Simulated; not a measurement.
# F24K8Ir4, PBE: a self-consistent calculation at fixed positions

Program: an electronic-structure code (development build), plane waves with its own PAW datasets. The cell is strained, with displaced atoms. It was generated, and needn't be a real material.

## Input

Lengths are in Å, energies in eV and positions fractional. Keys for the starting density, mixing and convergence are left out.

```yaml
crystal:
  lattice:
    - [8.821432, 5.100252, 4.756949]
    - [-2.975902, 5.154573, 4.764533]
    - [2.969808, -5.130386, 4.734668]
  atoms:
    - { symbol: F, position: [0.087187, 0.949475, 0.19697] }
    - { symbol: F, position: [0.087058, 0.451203, 0.689467] }
    - { symbol: F, position: [0.582755, 0.453437, 0.191645] }
    - { symbol: F, position: [0.582673, 0.947608, 0.692343] }
    - { symbol: F, position: [0.08136, 0.699445, 0.452876] }
    - { symbol: F, position: [0.08346, 0.183927, 0.947472] }
    - { symbol: F, position: [0.582187, 0.189525, 0.44949] }
    - { symbol: F, position: [0.578655, 0.685338, 0.95674] }
    - { symbol: F, position: [0.337806, 0.693948, 0.193925] }
    - { symbol: F, position: [0.335856, 0.187068, 0.695158] }
    - { symbol: F, position: [0.840879, 0.197057, 0.19256] }
    - { symbol: F, position: [0.834368, 0.694254, 0.69258] }
    - { symbol: F, position: [0.417139, 0.055224, 0.306301] }
    - { symbol: F, position: [0.413969, 0.551821, 0.80716] }
    - { symbol: F, position: [0.920133, 0.548774, 0.311239] }
    - { symbol: F, position: [0.914231, 0.048932, 0.809397] }
    - { symbol: F, position: [0.1631, 0.31173, 0.309162] }
    - { symbol: F, position: [0.165756, 0.804445, 0.805219] }
    - { symbol: F, position: [0.663576, 0.804428, 0.305731] }
    - { symbol: F, position: [0.663267, 0.311034, 0.805142] }
    - { symbol: F, position: [0.418809, 0.304896, 0.047831] }
    - { symbol: F, position: [0.419778, 0.807175, 0.557285] }
    - { symbol: F, position: [0.921335, 0.806686, 0.052512] }
    - { symbol: F, position: [0.915795, 0.305709, 0.555744] }
    - { symbol: K, position: [0.16274, 0.525337, 0.025888] }
    - { symbol: K, position: [0.172316, 0.025468, 0.524502] }
    - { symbol: K, position: [0.666441, 0.027445, 0.022682] }
    - { symbol: K, position: [0.6719, 0.519518, 0.523186] }
    - { symbol: K, position: [0.335612, 0.482092, 0.476771] }
    - { symbol: K, position: [0.331765, 0.975972, 0.974671] }
    - { symbol: K, position: [0.828618, 0.983203, 0.482448] }
    - { symbol: K, position: [0.832571, 0.474923, 0.981217] }
    - { symbol: Ir, position: [0.999085, 0.000178, 0.999002] }
    - { symbol: Ir, position: [0.996806, 0.501976, 0.508709] }
    - { symbol: Ir, position: [0.506408, 0.499594, 0.994843] }
    - { symbol: Ir, position: [0.502827, 0.99644, 0.494738] }
kpoints:
  mp_grid: { grid: [2, 3, 3], shift: [0.0, 0.0, 0.0] }
magnetization:
  spin_polarized: false
scf:
  occupations: { method: fermi_dirac }
  lower_state_search: "off"
hamiltonian:
  pseudopotentials: { kind: paw }
  xc: pbe
basis:
  ecutwfc: 420
```

## Result

- Free energy: -79456.2707 eV per cell, -2207.1186 eV per atom (its zero depends on the PAW datasets)
- Energy extrapolated to zero smearing: -79455.7638 eV per cell
- Valence electrons: 308
- k-points at the start of the run: 10
- Spin: not polarised

Electrons near each atom are the smooth valence density's integral over a sphere (radii in Å: F 0.96, K 1.40, Ir 1.40). The spheres may overlap, only waves up to 11 Å⁻¹ are summed, and the values aren't ionic charges.

| Atom | Electrons |
|---|---|
| F 1 | 6.66 |
| F 2 | 6.70 |
| F 3 | 6.70 |
| F 4 | 6.69 |
| F 5 | 6.66 |
| F 6 | 6.71 |
| F 7 | 6.70 |
| F 8 | 6.76 |
| F 9 | 6.67 |
| F 10 | 6.68 |
| F 11 | 6.70 |
| F 12 | 6.71 |
| F 13 | 6.68 |
| F 14 | 6.67 |
| F 15 | 6.70 |
| F 16 | 6.69 |
| F 17 | 6.68 |
| F 18 | 6.68 |
| F 19 | 6.71 |
| F 20 | 6.72 |
| F 21 | 6.67 |
| F 22 | 6.68 |
| F 23 | 6.70 |
| F 24 | 6.68 |
| K 25 | 7.79 |
| K 26 | 7.80 |
| K 27 | 7.79 |
| K 28 | 7.80 |
| K 29 | 7.80 |
| K 30 | 7.80 |
| K 31 | 7.80 |
| K 32 | 7.80 |
| Ir 33 | 16.28 |
| Ir 34 | 16.26 |
| Ir 35 | 16.45 |
| Ir 36 | 16.28 |

Long-wave Fourier components of the smooth valence density, as the integral over the cell of the density times exp(-iG·r), in electrons:

| h k l | d, Å | Re | Im |
|---|---|---|---|
| 1 0 0 | 10.186 | -0.37 | 0.83 |
| 1 1 0 | 6.987 | 1.09 | -1.60 |
| 0 1 0 | 6.985 | 0.03 | 0.54 |
| 1 0 1 | 6.960 | 0.02 | 0.43 |
| 0 0 1 | 6.952 | -0.30 | 1.41 |
| 0 1 -1 | 5.940 | -0.14 | -0.05 |
| 1 -1 1 | 5.134 | 57.3 | -1.22 |
| 1 1 -1 | 5.129 | 58.5 | -1.34 |
| 2 0 0 | 5.093 | 53.8 | -0.80 |
| 2 1 0 | 5.016 | 0.11 | 1.42 |
| 1 -1 0 | 5.014 | -1.19 | -1.09 |
| 2 0 1 | 5.008 | 0.37 | -1.62 |
| 1 0 -1 | 4.999 | -0.32 | -0.74 |
| 1 1 1 | 4.750 | 65.5 | 0.09 |

This state isn't known to be the ground state.
